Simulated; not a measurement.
# Ta2P2, r2SCAN: a self-consistent calculation at fixed positions

Program: an electronic-structure code (development build), plane waves with its own PAW datasets. The cell matches entry 9008974 of the Crystallography Open Database, at 1.016 times its volume per atom.

## Input

Lengths are in Å, energies in eV and positions fractional. Keys for the starting density, mixing and convergence are left out.

```yaml
crystal:
  lattice:
    - [0.0, 3.347191, 0.0]
    - [3.347191, 0.0, 0.0]
    - [1.673595, 1.673595, -5.7244]
  atoms:
    - { symbol: Ta, position: [0.0, 0.0, 0.0] }
    - { symbol: Ta, position: [0.75, 0.25, 0.5] }
    - { symbol: P, position: [0.5, 0.5, 0.0] }
    - { symbol: P, position: [0.25, 0.75, 0.5] }
kpoints:
  mp_grid: { grid: [6, 6, 3], shift: [0.0, 0.0, 0.5] }
magnetization:
  spin_polarized: false
scf:
  occupations: { method: fermi_dirac }
  lower_state_search: "off"
hamiltonian:
  pseudopotentials: { kind: paw }
  xc: r2scan
basis:
  ecutwfc: 500
```

## Result

- Free energy: -21407.5705 eV per cell, -5351.8926 eV per atom (its zero depends on the PAW datasets)
- Energy extrapolated to zero smearing: -21407.5457 eV per cell
- Valence electrons: 36
- k-points at the start of the run: 34
- Spin: not polarised

Electrons near each atom are the smooth valence density's integral over a sphere (radii in Å: Ta 1.40, P 1.39). The spheres may overlap, only waves up to 11 Å⁻¹ are summed, and the values aren't ionic charges.

| Atom | Electrons |
|---|---|
| Ta 1 | 11.52 |
| Ta 2 | 11.52 |
| P 3 | 5.21 |
| P 4 | 5.21 |

Long-wave Fourier components of the smooth valence density, as the integral over the cell of the density times exp(-iG·r), in electrons:

| h k l | d, Å | Re | Im |
|---|---|---|---|
| 0 1 0 | 3.213 | 5.06 | -5.06 |
| 1 0 0 | 3.213 | 5.06 | 5.06 |
| 0 1 1 | 3.213 | 5.06 | 5.06 |
| 1 0 1 | 3.213 | 5.06 | -5.06 |
| 0 0 2 | 2.862 | 15.7 | 0.00 |
| 0 1 2 | 2.516 | 4.04 | -4.04 |
| 0 1 -1 | 2.516 | 4.04 | 4.04 |
| 1 0 2 | 2.516 | 4.04 | 4.04 |
| 1 0 -1 | 2.516 | 4.04 | -4.04 |
| 1 1 0 | 2.187 | 9.31 | 0.00 |
| 1 1 2 | 2.187 | 9.30 | 0.00 |
| 1 -1 1 | 2.187 | 9.31 | 0.00 |
| 1 -1 -1 | 2.187 | 9.31 | 0.00 |
| 0 1 -2 | 1.890 | 2.84 | -2.84 |

This state isn't known to be the ground state.
